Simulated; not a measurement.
# Sn2N4S4C4, PBE: a self-consistent calculation at fixed positions

Program: an electronic-structure code (development build), plane waves with its own PAW datasets. The cell matches entry 4031450 of the Crystallography Open Database, at 1.043 times its volume per atom.

## Input

Lengths are in Å, energies in eV and positions fractional. Keys for the starting density, mixing and convergence are left out.

```yaml
crystal:
  lattice:
    - [5.744472, 0.0, 0.0]
    - [-0.290032, 4.98465, 0.0]
    - [1.914019, 1.355776, 10.117348]
  atoms:
    - { symbol: Sn, position: [0.1862, 0.1712, 0.2562] }
    - { symbol: Sn, position: [0.8138, 0.8288, 0.7438] }
    - { symbol: "N", position: [0.775, 0.083, 0.907] }
    - { symbol: "N", position: [0.225, 0.917, 0.093] }
    - { symbol: "N", position: [0.413, 0.863, 0.348] }
    - { symbol: "N", position: [0.587, 0.137, 0.652] }
    - { symbol: S, position: [0.8602, 0.7348, 0.4042] }
    - { symbol: S, position: [0.1398, 0.2652, 0.5958] }
    - { symbol: C, position: [0.597, 0.814, 0.371] }
    - { symbol: C, position: [0.403, 0.186, 0.629] }
    - { symbol: C, position: [0.747, 0.203, 0.999] }
    - { symbol: C, position: [0.253, 0.797, 0.001] }
    - { symbol: S, position: [0.7159, 0.3773, 0.1245] }
    - { symbol: S, position: [0.2841, 0.6227, 0.8755] }
kpoints:
  mp_grid: { grid: [3, 4, 2], shift: [0.0, 0.0, 0.0] }
magnetization:
  spin_polarized: false
scf:
  occupations: { method: fermi_dirac }
  lower_state_search: "off"
hamiltonian:
  pseudopotentials: { kind: paw }
  xc: pbe
basis:
  ecutwfc: 420
```

## Result

- Free energy: -18194.1328 eV per cell, -1299.5809 eV per atom (its zero depends on the PAW datasets)
- Energy extrapolated to zero smearing: -18194.1328 eV per cell
- Valence electrons: 88
- k-points at the start of the run: 14
- Spin: not polarised

Electrons near each atom are the smooth valence density's integral over a sphere (radii in Å: Sn 1.40, N 1.02, S 1.32, C 1.06). The spheres may overlap, only waves up to 11 Å⁻¹ are summed, and the values aren't ionic charges.

| Atom | Electrons |
|---|---|
| Sn 1 | 12.01 |
| Sn 2 | 12.01 |
| N 3 | 5.34 |
| N 4 | 5.34 |
| N 5 | 5.36 |
| N 6 | 5.36 |
| S 7 | 5.57 |
| S 8 | 5.57 |
| C 9 | 4.84 |
| C 10 | 4.84 |
| C 11 | 4.80 |
| C 12 | 4.80 |
| S 13 | 5.61 |
| S 14 | 5.61 |

Long-wave Fourier components of the smooth valence density, as its integral over the cell times exp(-iG·r), in electrons:

| h k l | d, Å | Re | Im |
|---|---|---|---|
| 0 0 1 | 10.117 | 2.57 | 0.00 |
| 1 0 0 | 5.627 | 1.23 | 0.00 |
| 1 0 1 | 5.378 | -13.9 | 0.00 |
| 0 0 2 | 5.059 | -12.2 | 0.00 |
| 0 1 0 | 4.941 | 20.7 | 0.00 |
| 0 1 1 | 4.692 | -7.43 | 0.00 |
| 1 0 -1 | 4.558 | 18.3 | 0.00 |
| 0 1 -1 | 4.224 | 5.19 | 0.00 |
| 1 0 2 | 4.185 | -6.47 | 0.00 |
| 1 -1 0 | 3.874 | 5.96 | 0.00 |
| 0 1 2 | 3.795 | -23.9 | 0.00 |
| 1 -1 1 | 3.653 | -17.8 | 0.00 |
| 1 1 1 | 3.624 | -4.54 | 0.00 |
| 1 -1 -1 | 3.583 | -4.35 | 0.00 |

This state isn't known to be the ground state.
